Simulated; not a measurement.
# NdP2Ni2, r2SCAN: a self-consistent calculation at fixed positions

Program: an electronic-structure code (development build), plane waves with its own PAW datasets. The cell is strained, with displaced atoms. It was generated, and needn't be a real material.

## Input

Lengths are in Å, energies in eV and positions fractional. Keys for the starting density, mixing and convergence are left out.

```yaml
crystal:
  lattice:
    - [-0.030354, 4.05716, 0.092547]
    - [3.972266, -0.030354, 0.050874]
    - [1.909906, 1.902345, -4.823396]
  atoms:
    - { symbol: Nd, position: [0.956768, 0.987894, 0.01407] }
    - { symbol: P, position: [0.42196, 0.414375, 0.243723] }
    - { symbol: P, position: [0.63861, 0.621805, 0.729946] }
    - { symbol: Ni, position: [0.773393, 0.260717, 0.483551] }
    - { symbol: Ni, position: [0.255301, 0.731856, 0.500527] }
kpoints:
  mp_grid: { grid: [5, 5, 4], shift: [0.5, 0.0, 0.0] }
magnetization:
  spin_polarized: false
scf:
  occupations: { method: fermi_dirac }
  lower_state_search: standard
hamiltonian:
  pseudopotentials: { kind: paw }
  xc: r2scan
basis:
  ecutwfc: 500
```

## Result

- Free energy: -20556.1201 eV per cell, -4111.2240 eV per atom (its zero depends on the PAW datasets)
- Energy extrapolated to zero smearing: -20555.9316 eV per cell
- Valence electrons: 60
- k-points at the start of the run: 51
- Spin: not polarised

Electrons near each atom are the smooth valence density's integral over a sphere (radii in Å: Nd 1.40, P 1.39, Ni 1.38). The spheres may overlap, only waves up to 11 Å⁻¹ are summed, and the values aren't ionic charges.

| Atom | Electrons |
|---|---|
| Nd 1 | 11.58 |
| P 2 | 4.96 |
| P 3 | 4.83 |
| Ni 4 | 17.97 |
| Ni 5 | 17.98 |

Long-wave Fourier components of the smooth valence density, as the integral over the cell of the density times exp(-iG·r), in electrons:

| h k l | d, Å | Re | Im |
|---|---|---|---|
| 0 0 1 | 4.890 | -22.3 | -2.55 |
| 1 0 0 | 3.807 | 5.74 | 2.95 |
| 0 1 0 | 3.713 | 1.42 | 1.05 |
| 1 0 1 | 3.686 | 4.95 | 1.87 |
| 0 1 1 | 3.647 | 6.37 | 0.09 |
| 1 -1 0 | 2.860 | -17.4 | 3.99 |
| 1 1 1 | 2.814 | -17.8 | 1.31 |
| 1 0 -1 | 2.599 | 3.78 | 1.84 |
| 0 1 -1 | 2.552 | 10.1 | 0.47 |
| 1 1 0 | 2.494 | 29.5 | -0.09 |
| 0 1 2 | 2.488 | 7.08 | -0.35 |
| 1 0 2 | 2.486 | 5.42 | 0.41 |
| 1 -1 -1 | 2.483 | 28.9 | -2.61 |
| 1 -1 1 | 2.454 | 29.0 | -1.04 |

This state isn't known to be the ground state. Spin polarisation was switched off, and a magnetic state may lie much lower.
